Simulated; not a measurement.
# BeNa4As2, PBE0: a self-consistent calculation at fixed positions

Program: an electronic-structure code (development build), plane waves with its own PAW datasets. The cell is a known structure type with other elements put in, then strained and with its atoms displaced. It was generated, and needn't be a real material.

## Input

Lengths are in Å, energies in eV and positions fractional. Keys for the starting density, mixing and convergence are left out.

```yaml
crystal:
  lattice:
    - [2.380911, 4.270916, -0.004281]
    - [-2.566209, 4.377898, -0.027157]
    - [0.096398, -2.910413, 7.939162]
  atoms:
    - { symbol: Be, position: [0.003028, 0.986984, 0.994773] }
    - { symbol: Na, position: [0.373925, 0.376268, 0.124353] }
    - { symbol: Na, position: [0.623229, 0.61749, 0.868969] }
    - { symbol: As, position: [0.078061, 0.07795, 0.240457] }
    - { symbol: As, position: [0.909366, 0.928464, 0.758617] }
    - { symbol: Na, position: [0.211326, 0.209223, 0.624368] }
    - { symbol: Na, position: [0.800604, 0.784325, 0.370922] }
kpoints:
  mp_grid: { grid: [3, 3, 1], shift: [0, 0, 0] }
magnetization:
  spin_polarized: false
scf:
  occupations: { method: fermi_dirac }
hamiltonian:
  pseudopotentials: { kind: paw }
  xc: pbe0
basis:
  ecutwfc: 420
```

## Result

The hybrid ran on the mesh above. Its free energy and density were then corrected to a 4×4×3 mesh, by adding the change that a PBE run showed between the two meshes.

- Free energy: -15756.9110 eV per cell, -2250.9873 eV per atom (its zero depends on the PAW datasets)
- Valence electrons: 68
- k-points at the start of the run: 5
- Spin: not polarised

Electrons near each atom are the smooth valence density's integral over a sphere (radii in Å: Be 1.31, Na 1.40, As 1.40). The spheres may overlap, only waves up to 11 Å⁻¹ are summed, and the values aren't ionic charges.

| Atom | Electrons |
|---|---|
| Be 1 | 2.65 |
| Na 2 | 8.27 |
| Na 3 | 8.27 |
| As 4 | 14.23 |
| As 5 | 14.28 |
| Na 6 | 8.24 |
| Na 7 | 8.24 |

Long-wave Fourier components of the smooth valence density, as its integral over the cell times exp(-iG·r), in electrons:

| h k l | d, Å | Re | Im |
|---|---|---|---|
| 0 0 1 | 7.928 | 3.23 | 0.11 |
| 0 1 0 | 4.292 | 15.7 | -0.49 |
| 1 1 -1 | 4.257 | 15.9 | 0.18 |
| 1 0 0 | 4.152 | 15.6 | 0.57 |
| 0 1 -1 | 4.119 | 0.36 | -0.32 |
| 1 1 0 | 4.053 | 1.65 | 0.55 |
| 1 0 -1 | 3.967 | 1.49 | 1.10 |
| 0 0 2 | 3.964 | -23.7 | -0.10 |
| 1 1 -2 | 3.507 | -15.9 | -0.30 |
| 0 1 1 | 3.504 | -14.7 | -0.07 |
| 1 0 1 | 3.445 | -16.4 | -0.97 |
| 0 1 -2 | 3.237 | 5.98 | 0.11 |
| 1 1 1 | 3.188 | 6.83 | 0.16 |
| 1 0 -2 | 3.148 | 6.81 | -1.81 |

This state isn't known to be the ground state.
